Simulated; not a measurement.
# Ge2CLi4, r2SCANh: a self-consistent calculation at fixed positions

Program: an electronic-structure code (development build), plane waves with its own PAW datasets. The cell is a known structure type with other elements put in, at an estimated volume. It was generated, and needn't be a real material.

## Input

Lengths are in Å, energies in eV and positions fractional. Keys for the starting density, mixing and convergence are left out.

```yaml
crystal:
  lattice:
    - [4.470877, 0.0, 0.0]
    - [-2.235439, 3.8719, 0.0]
    - [-2.235439, 1.290633, 6.121051]
  atoms:
    - { symbol: Ge, position: [0.40695, 0.59305, 0.22085] }
    - { symbol: Ge, position: [0.26645, 0.73355, 0.79935] }
    - { symbol: C, position: [0.1244, 0.8756, 0.3732] }
    - { symbol: Li, position: [0.836, 0.164, 0.508] }
    - { symbol: Li, position: [0.7006, 0.2994, 0.1018] }
    - { symbol: Li, position: [0.9967, 0.0033, 0.9901] }
    - { symbol: Li, position: [0.541, 0.459, 0.623] }
kpoints:
  mp_grid: { grid: [3, 3, 2], shift: [0, 0, 0] }
magnetization:
  spin_polarized: false
scf:
  occupations: { method: gaussian, width: 0.0372 }
hamiltonian:
  pseudopotentials: { kind: paw }
  xc: r2scanh
basis:
  ecutwfc: 500
```

## Result

The hybrid ran on the mesh above. Its free energy and density were then corrected to a 5×5×3 mesh, by adding the change that an r2SCAN run showed between the two meshes.

- Free energy: -9674.1834 eV per cell, -1382.0262 eV per atom (its zero depends on the PAW datasets)
- Valence electrons: 44
- k-points at the start of the run: 8
- Spin: not polarised

Electrons near each atom are the smooth valence density's integral over a sphere (radii in Å: Ge 1.40, C 1.06, Li 1.40). The spheres may overlap, only waves up to 11 Å⁻¹ are summed, and the values aren't ionic charges.

| Atom | Electrons |
|---|---|
| Ge 1 | 12.82 |
| Ge 2 | 12.84 |
| C 3 | 3.18 |
| Li 4 | 2.58 |
| Li 5 | 2.72 |
| Li 6 | 2.75 |
| Li 7 | 2.70 |

Long-wave Fourier components of the smooth valence density, as its integral over the cell times exp(-iG·r), in electrons:

| h k l | d, Å | Re | Im |
|---|---|---|---|
| 0 0 1 | 6.121 | 3.94 | -2.28 |
| 1 0 0 | 3.789 | -7.64 | -14.6 |
| 1 -1 -1 | 3.789 | -7.64 | 14.6 |
| 0 1 0 | 3.789 | -7.64 | 14.6 |
| 1 0 -1 | 3.568 | -4.98 | -8.86 |
| 1 -1 0 | 3.568 | -4.98 | 8.85 |
| 0 1 1 | 3.568 | -4.98 | 8.86 |
| 0 0 2 | 3.061 | -12.9 | 1.05 |
| 0 1 -1 | 2.960 | 2.22 | -1.79 |
| 1 0 1 | 2.960 | 2.22 | 1.79 |
| 1 -1 -2 | 2.960 | 2.20 | -1.79 |
| 0 1 2 | 2.665 | 3.20 | -8.08 |
| 1 0 -2 | 2.665 | 3.20 | 8.08 |
| 1 -1 1 | 2.665 | 3.20 | -8.06 |

This state isn't known to be the ground state.
